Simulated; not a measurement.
# Ni2La4O8, PBE: a self-consistent calculation at fixed positions

Program: an electronic-structure code (development build), plane waves with its own PAW datasets. The cell is a known structure type with other elements put in, at an estimated volume. It was generated, and needn't be a real material.

## Input

Lengths are in Å, energies in eV and positions fractional. Keys for the starting density, mixing and convergence are left out.

```yaml
crystal:
  lattice:
    - [0.0, 4.84690778, 4.84690778]
    - [4.84690778, 0.0, 4.84690778]
    - [4.84690778, 4.84690778, 0.0]
  atoms:
    - { symbol: Ni, position: [0.0, 0.0, 0.0], spin: 2.0 }
    - { symbol: Ni, position: [0.25, 0.25, 0.25], spin: 2.0 }
    - { symbol: La, position: [0.625, 0.625, 0.625], spin: 0.0 }
    - { symbol: La, position: [0.125, 0.625, 0.625], spin: 0.0 }
    - { symbol: La, position: [0.625, 0.625, 0.125], spin: 0.0 }
    - { symbol: La, position: [0.625, 0.125, 0.625], spin: 0.0 }
    - { symbol: O, position: [0.375, 0.375, 0.375], spin: 0.0 }
    - { symbol: O, position: [0.375, 0.875, 0.875], spin: 0.0 }
    - { symbol: O, position: [0.375, 0.375, 0.875], spin: 0.0 }
    - { symbol: O, position: [0.875, 0.375, 0.875], spin: 0.0 }
    - { symbol: O, position: [0.875, 0.375, 0.375], spin: 0.0 }
    - { symbol: O, position: [0.875, 0.875, 0.875], spin: 0.0 }
    - { symbol: O, position: [0.375, 0.875, 0.375], spin: 0.0 }
    - { symbol: O, position: [0.875, 0.875, 0.375], spin: 0.0 }
kpoints:
  mp_grid: { grid: [3, 3, 3], shift: [0.0, 0.0, 0.0] }
magnetization:
  spin_polarized: true
scf:
  occupations: { method: cold, width: 0.0363 }
hamiltonian:
  pseudopotentials: { kind: paw }
  xc: pbe
basis:
  ecutwfc: 420
```

## Result

- Free energy: -41230.0513 eV per cell, -2945.0037 eV per atom (its zero depends on the PAW datasets)
- Energy extrapolated to zero smearing: -41230.0513 eV per cell
- Valence electrons: 128
- k-points at the start of the run: 14 (the crystal's symmetry wasn't imposed)
- Spin: collinear
- Total spin moment of the cell: about 4.0 μB

Electrons near each atom are the smooth valence density's integral over a sphere (radii in Å: Ni 1.38, La 1.40, O 0.95). The spheres may overlap, only waves up to 11 Å⁻¹ are summed, and the values aren't ionic charges. The spin moments are the program's own, from other spheres that don't overlap.

| Atom | Electrons | Spin moment, μB |
|---|---|---|
| Ni 1 | 17.10 | 1.55 |
| Ni 2 | 17.10 | 1.55 |
| La 3 | 8.38 | 0.01 |
| La 4 | 8.37 | 0.01 |
| La 5 | 8.38 | 0.01 |
| La 6 | 8.37 | 0.01 |
| O 7 | 5.65 | 0.08 |
| O 8 | 5.65 | 0.07 |
| O 9 | 5.65 | 0.08 |
| O 10 | 5.65 | 0.08 |
| O 11 | 5.65 | 0.08 |
| O 12 | 5.65 | 0.08 |
| O 13 | 5.65 | 0.07 |
| O 14 | 5.65 | 0.08 |

Long-wave Fourier components of the smooth valence density, as its integral over the cell times exp(-iG·r), in electrons:

| h k l | d, Å | Re | Im |
|---|---|---|---|
| 0 0 1 | 5.597 | 5.16 | -5.16 |
| 0 1 0 | 5.597 | 5.14 | -5.15 |
| 1 0 0 | 5.597 | 5.15 | -5.14 |
| 1 1 1 | 5.597 | 5.16 | 5.16 |
| 1 2 1 | 3.427 | 28.3 | -0.03 |
| 2 1 1 | 3.427 | 28.3 | 0.03 |
| 0 1 -1 | 3.427 | 28.3 | -0.03 |
| 1 0 -1 | 3.427 | 28.3 | 0.03 |
| 1 1 2 | 3.427 | 28.3 | 0.00 |
| 1 -1 0 | 3.427 | 28.3 | 0.07 |
| 0 1 2 | 2.923 | 18.8 | 18.8 |
| 0 2 1 | 2.923 | 18.8 | 18.7 |
| 1 0 2 | 2.923 | 18.8 | 18.8 |
| 1 1 -1 | 2.923 | 18.7 | -18.7 |

This state isn't known to be the ground state.
